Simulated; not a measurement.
# Zr2Rh2, ωPBEh: a self-consistent calculation at fixed positions

Program: an electronic-structure code (development build), plane waves with its own PAW datasets. The cell is strained, with displaced atoms. It was generated, and needn't be a real material.

## Input

Lengths are in Å, energies in eV and positions fractional. Keys for the starting density, mixing and convergence are left out.

```yaml
crystal:
  lattice:
    - [6.630145, 0.116728, 0.205509]
    - [0.058364, 3.223685, -0.013847]
    - [0.102755, -0.013847, 3.097742]
  atoms:
    - { symbol: Zr, position: [0.252453, 0.522485, 0.566014] }
    - { symbol: Zr, position: [0.741532, 0.546821, 0.58762] }
    - { symbol: Rh, position: [0.992537, 0.076659, 0.979609] }
    - { symbol: Rh, position: [0.49501, 0.973318, 0.097093] }
kpoints:
  mp_grid: { grid: [2, 4, 4], shift: [0, 0, 0] }
magnetization:
  spin_polarized: false
scf:
  occupations: { method: cold, width: 0.2104 }
hamiltonian:
  pseudopotentials: { kind: paw }
  xc: wpbeh
basis:
  ecutwfc: 420
```

## Result

The hybrid ran on the mesh above. Its free energy and density were then corrected to a 3×6×6 mesh, by adding the change that a PBE run showed between the two meshes.

- Free energy: -21177.6220 eV per cell, -5294.4055 eV per atom (its zero depends on the PAW datasets)
- Valence electrons: 58
- k-points at the start of the run: 20
- Spin: not polarised

Electrons near each atom are the smooth valence density's integral over a sphere (radii in Å: Zr 1.40, Rh 1.40). The spheres may overlap, only waves up to 11 Å⁻¹ are summed, and the values aren't ionic charges.

| Atom | Electrons |
|---|---|
| Zr 1 | 10.25 |
| Zr 2 | 10.26 |
| Rh 3 | 16.57 |
| Rh 4 | 16.64 |

Long-wave Fourier components of the smooth valence density, as its integral over the cell times exp(-iG·r), in electrons:

| h k l | d, Å | Re | Im |
|---|---|---|---|
| 1 0 0 | 6.616 | -0.70 | 0.23 |
| 2 0 0 | 3.308 | 10.1 | 1.32 |
| 0 1 0 | 3.222 | 8.94 | -0.62 |
| 0 0 1 | 3.093 | 9.24 | 0.78 |
| 1 1 0 | 2.939 | -1.25 | -6.51 |
| 1 0 1 | 2.874 | 1.19 | 7.70 |
| 1 -1 0 | 2.856 | -0.13 | 6.94 |
| 1 0 -1 | 2.735 | 2.87 | -6.26 |
| 2 1 0 | 2.351 | 24.0 | -2.74 |
| 2 0 1 | 2.336 | 22.6 | -6.04 |
| 2 -1 0 | 2.268 | 22.1 | 5.44 |
| 0 1 -1 | 2.243 | 19.4 | 3.03 |
| 0 1 1 | 2.220 | 20.0 | -10.8 |
| 3 0 0 | 2.205 | 0.73 | 0.40 |

This state isn't known to be the ground state.
